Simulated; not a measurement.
# Re2, HSE06 with spin-orbit coupling: a self-consistent calculation at fixed positions

Program: an electronic-structure code (development build), plane waves with its own PAW datasets. The cell matches entry 9008512 of the Crystallography Open Database, at 0.976 times its volume per atom.

## Input

Lengths are in Å, energies in eV and positions fractional. Keys for the starting density, mixing and convergence are left out.

```yaml
crystal:
  lattice:
    - [1.369334, 2.371754, 0.0]
    - [-1.369334, 2.371754, 0.0]
    - [0.0, 0.0, 4.422462]
  atoms:
    - { symbol: Re, position: [0.33333, 0.33334, 0.25] }
    - { symbol: Re, position: [0.66666, 0.66667, 0.75] }
kpoints:
  mp_grid: { grid: [5, 5, 2], shift: [0, 0, 0] }
magnetization:
  noncollinear: true
  spin_orbit: true
scf:
  occupations: { method: fermi_dirac }
hamiltonian:
  pseudopotentials: { kind: paw_fr }
  xc: hse06
basis:
  ecutwfc: 420
```

## Result

The hybrid ran on the mesh above. Its free energy and density were then corrected to a 7×7×4 mesh, by adding the change that a PBE run showed between the two meshes.

- Free energy: -21753.1096 eV per cell, -10876.5548 eV per atom (its zero depends on the PAW datasets)
- Valence electrons: 30
- k-points at the start of the run: 10
- Spin: spinor wavefunctions, with every site's spin moment under 0.01 μB

Electrons near each atom are the smooth valence density's integral over a sphere (radii in Å: Re 1.40). The spheres may overlap, only waves up to 11 Å⁻¹ are summed, and the values aren't ionic charges.

| Atom | Electrons |
|---|---|
| Re 1 | 14.04 |
| Re 2 | 14.04 |

Long-wave Fourier components of the smooth valence density, as its integral over the cell times exp(-iG·r), in electrons:

| h k l | d, Å | Re | Im |
|---|---|---|---|
| 0 1 0 | 2.372 | -6.00 | 0.00 |
| 1 0 0 | 2.372 | -6.00 | 0.00 |
| 1 1 0 | 2.372 | -6.00 | 0.00 |
| 0 0 2 | 2.211 | -10.7 | 0.00 |
| 0 1 1 | 2.090 | -8.40 | 0.00 |
| 0 1 -1 | 2.090 | 8.40 | 0.00 |
| 1 0 1 | 2.090 | -8.40 | 0.00 |
| 1 0 -1 | 2.090 | 8.40 | 0.00 |
| 1 1 1 | 2.090 | 8.40 | 0.00 |
| 1 1 -1 | 2.090 | -8.40 | 0.00 |
| 0 1 2 | 1.617 | 2.79 | 0.00 |
| 0 1 -2 | 1.617 | 2.79 | 0.00 |
| 1 0 2 | 1.617 | 2.79 | 0.00 |
| 1 0 -2 | 1.617 | 2.79 | 0.00 |

This state isn't known to be the ground state.
